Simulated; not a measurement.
# Ta2W4, PBE: a self-consistent calculation at fixed positions

Program: an electronic-structure code (development build), plane waves with its own PAW datasets. The cell is a known structure type with other elements put in, then strained and with its atoms displaced. It was generated, and needn't be a real material.

## Input

Lengths are in Å, energies in eV and positions fractional. Keys for the starting density, mixing and convergence are left out.

```yaml
crystal:
  lattice:
    - [0.003676, 3.735071, 3.779885]
    - [3.813551, 0.006216, 3.777346]
    - [3.800387, 3.719367, 0.01938]
  atoms:
    - { symbol: Ta, position: [0.996325, 0.007669, 0.000797] }
    - { symbol: Ta, position: [0.21781, 0.259018, 0.348857] }
    - { symbol: W, position: [0.668159, 0.58408, 0.662061] }
    - { symbol: W, position: [0.157948, 0.63073, 0.680432] }
    - { symbol: W, position: [0.668643, 0.567348, 0.168352] }
    - { symbol: W, position: [0.561056, 0.117062, 0.657587] }
kpoints:
  mp_grid: { grid: [4, 4, 4], shift: [0.0, 0.0, 0.0] }
magnetization:
  spin_polarized: false
scf:
  occupations: { method: fermi_dirac }
  lower_state_search: "off"
hamiltonian:
  pseudopotentials: { kind: paw }
  xc: pbe
basis:
  ecutwfc: 420
```

## Result

- Free energy: -61401.2913 eV per cell, -10233.5485 eV per atom (its zero depends on the PAW datasets)
- Energy extrapolated to zero smearing: -61401.2009 eV per cell
- Valence electrons: 82
- k-points at the start of the run: 36
- Spin: not polarised

Electrons near each atom are the smooth valence density's integral over a sphere (radii in Å: Ta 1.40, W 1.40). The spheres may overlap, only waves up to 11 Å⁻¹ are summed, and the values aren't ionic charges.

| Atom | Electrons |
|---|---|
| Ta 1 | 11.11 |
| Ta 2 | 11.21 |
| W 3 | 12.82 |
| W 4 | 12.76 |
| W 5 | 12.73 |
| W 6 | 12.83 |

Long-wave Fourier components of the smooth valence density, as its integral over the cell times exp(-iG·r), in electrons:

| h k l | d, Å | Re | Im |
|---|---|---|---|
| 1 1 1 | 4.359 | -1.38 | -3.30 |
| 1 0 0 | 4.354 | -2.77 | 4.18 |
| 0 1 0 | 4.350 | -8.78 | 0.23 |
| 0 0 1 | 4.330 | -6.40 | 9.99 |
| 0 1 1 | 3.805 | -0.81 | 5.36 |
| 1 1 0 | 3.769 | -1.07 | -2.60 |
| 1 0 1 | 3.724 | 7.69 | 2.10 |
| 1 2 1 | 2.684 | 9.44 | -7.90 |
| 1 0 -1 | 2.672 | 8.39 | 6.79 |
| 1 -1 0 | 2.665 | 9.35 | -6.25 |
| 1 1 2 | 2.658 | 6.84 | -4.26 |
| 2 1 1 | 2.657 | 11.7 | 7.15 |
| 0 1 -1 | 2.641 | 10.6 | 2.38 |
| 0 2 1 | 2.291 | 16.6 | 7.35 |

This state isn't known to be the ground state.
